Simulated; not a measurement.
# Cd2Te4S8, PBE: a self-consistent calculation at fixed positions

Program: an electronic-structure code (development build), plane waves with its own PAW datasets. The cell is a known structure type with other elements put in, then strained and with its atoms displaced. It was generated, and needn't be a real material.

## Input

Lengths are in Å, energies in eV and positions fractional. Keys for the starting density, mixing and convergence are left out.

```yaml
crystal:
  lattice:
    - [0.019126, 5.594558, 5.579015]
    - [5.598478, 0.006496, 5.591645]
    - [5.596404, 5.605113, 0.00857]
  atoms:
    - { symbol: Cd, position: [0.006563, 0.980784, 0.002657] }
    - { symbol: Cd, position: [0.234119, 0.263896, 0.246342] }
    - { symbol: Te, position: [0.622711, 0.62844, 0.63473] }
    - { symbol: Te, position: [0.102802, 0.645921, 0.623126] }
    - { symbol: Te, position: [0.63224, 0.612818, 0.125032] }
    - { symbol: Te, position: [0.633674, 0.130328, 0.6151] }
    - { symbol: S, position: [0.383263, 0.394335, 0.386172] }
    - { symbol: S, position: [0.425846, 0.863386, 0.854974] }
    - { symbol: S, position: [0.390594, 0.37373, 0.833183] }
    - { symbol: S, position: [0.857923, 0.410172, 0.87289] }
    - { symbol: S, position: [0.834407, 0.385045, 0.386747] }
    - { symbol: S, position: [0.850527, 0.863522, 0.868483] }
    - { symbol: S, position: [0.385072, 0.841113, 0.393339] }
    - { symbol: S, position: [0.860159, 0.855518, 0.425752] }
kpoints:
  mp_grid: { grid: [3, 3, 3], shift: [0.5, 0.0, 0.5] }
magnetization:
  spin_polarized: false
scf:
  occupations: { method: fermi_dirac }
  lower_state_search: "off"
hamiltonian:
  pseudopotentials: { kind: paw }
  xc: pbe
basis:
  ecutwfc: 420
```

## Result

- Free energy: -51642.8565 eV per cell, -3688.7755 eV per atom (its zero depends on the PAW datasets)
- Energy extrapolated to zero smearing: -51642.7511 eV per cell
- Valence electrons: 152
- k-points at the start of the run: 14
- Spin: not polarised

Electrons near each atom are the smooth valence density's integral over a sphere (radii in Å: Cd 1.40, Te 1.40, S 1.32). The spheres may overlap, only waves up to 11 Å⁻¹ are summed, and the values aren't ionic charges.

| Atom | Electrons |
|---|---|
| Cd 1 | 18.61 |
| Cd 2 | 18.61 |
| Te 3 | 13.98 |
| Te 4 | 14.00 |
| Te 5 | 14.00 |
| Te 6 | 14.03 |
| S 7 | 5.27 |
| S 8 | 5.31 |
| S 9 | 5.27 |
| S 10 | 5.30 |
| S 11 | 5.35 |
| S 12 | 5.33 |
| S 13 | 5.24 |
| S 14 | 5.38 |

Long-wave Fourier components of the smooth valence density, as its integral over the cell times exp(-iG·r), in electrons:

| h k l | d, Å | Re | Im |
|---|---|---|---|
| 1 1 1 | 6.466 | -5.38 | -5.43 |
| 0 1 0 | 6.456 | -5.81 | 7.14 |
| 0 0 1 | 6.453 | -4.71 | 4.73 |
| 1 0 0 | 6.437 | -1.67 | 7.10 |
| 1 0 1 | 5.597 | -2.20 | -3.15 |
| 0 1 1 | 5.588 | -4.19 | 3.13 |
| 1 1 0 | 5.581 | 0.41 | 1.11 |
| 1 1 2 | 3.960 | 32.2 | 3.04 |
| 1 2 1 | 3.956 | 31.4 | 4.81 |
| 0 1 -1 | 3.953 | 31.6 | -1.76 |
| 2 1 1 | 3.950 | 32.1 | 0.13 |
| 1 -1 0 | 3.948 | 31.7 | -3.24 |
| 1 0 -1 | 3.941 | 32.1 | 0.69 |
| 2 1 2 | 3.377 | 30.1 | -26.6 |

This state isn't known to be the ground state.
